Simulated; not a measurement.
# W2S4Se, PBEsol with spin-orbit coupling: a self-consistent calculation at fixed positions

Program: an electronic-structure code (development build), plane waves with its own PAW datasets. The cell is a crystal's, with a point defect. It was generated, and needn't be a real material.

## Input

Lengths are in Å, energies in eV and positions fractional. Keys for the starting density, mixing and convergence are left out.

```yaml
crystal:
  lattice:
    - [1.744731, 2.955728, -0.014854]
    - [-1.746117, 2.956528, -0.005382]
    - [-0.037232, -0.045927, 13.651915]
  atoms:
    - { symbol: W, position: [0.34588, 0.251921, 0.259627], spin: 1, spin_axis: [-0.00273, -0.00336, 0.99999] }
    - { symbol: W, position: [0.605786, 0.728645, 0.76491], spin: 1, spin_axis: [-0.00273, -0.00336, 0.99999] }
    - { symbol: S, position: [0.292527, 0.31771, 0.622504] }
    - { symbol: S, position: [0.643393, 0.699372, 0.117812] }
    - { symbol: S, position: [0.335722, 0.292488, 0.863273] }
    - { symbol: S, position: [0.673474, 0.644593, 0.402487] }
    - { symbol: Se, position: [0.9249, 0.98862, 0.491427] }
kpoints:
  mp_grid: { grid: [6, 6, 2], shift: [0.0, 0.0, 0.0] }
magnetization:
  noncollinear: true
  spin_orbit: true
scf:
  occupations: { method: fermi_dirac }
hamiltonian:
  pseudopotentials: { kind: paw_fr }
  xc: pbesol
basis:
  ecutwfc: 420
```

## Result

- Free energy: -29521.8520 eV per cell, -4217.4074 eV per atom (its zero depends on the PAW datasets)
- Energy extrapolated to zero smearing: -29521.7668 eV per cell
- Valence electrons: 68
- k-points at the start of the run: 72
- Spin: spinor wavefunctions, with every site's spin moment under 0.01 μB

Electrons near each atom are the smooth valence density's integral over a sphere (radii in Å: W 1.40, S 1.32, Se 1.40). The spheres may overlap, only waves up to 11 Å⁻¹ are summed, and the values aren't ionic charges.

| Atom | Electrons |
|---|---|
| W 1 | 11.93 |
| W 2 | 12.38 |
| S 3 | 5.23 |
| S 4 | 5.03 |
| S 5 | 5.58 |
| S 6 | 5.60 |
| Se 7 | 15.31 |

Long-wave Fourier components of the smooth valence density, as its integral over the cell times exp(-iG·r), in electrons:

| h k l | d, Å | Re | Im |
|---|---|---|---|
| 0 0 1 | 13.652 | -15.9 | 0.30 |
| 0 0 2 | 6.826 | -7.80 | 4.88 |
| 0 0 3 | 4.551 | -16.1 | -3.88 |
| 0 0 4 | 3.413 | 15.5 | -2.25 |
| 0 1 0 | 3.007 | 5.77 | 0.38 |
| 1 0 0 | 3.005 | -4.94 | 2.97 |
| 1 1 0 | 2.956 | -6.28 | 2.59 |
| 1 0 -1 | 2.940 | -6.28 | -2.25 |
| 0 1 1 | 2.937 | -17.7 | -0.76 |
| 0 1 -1 | 2.936 | -1.83 | 1.76 |
| 1 0 1 | 2.930 | -14.4 | -5.98 |
| 1 1 -1 | 2.893 | -14.2 | -6.44 |
| 1 1 1 | 2.885 | -3.68 | -5.39 |
| 1 0 -2 | 2.759 | 18.4 | 7.59 |

This state isn't known to be the ground state.
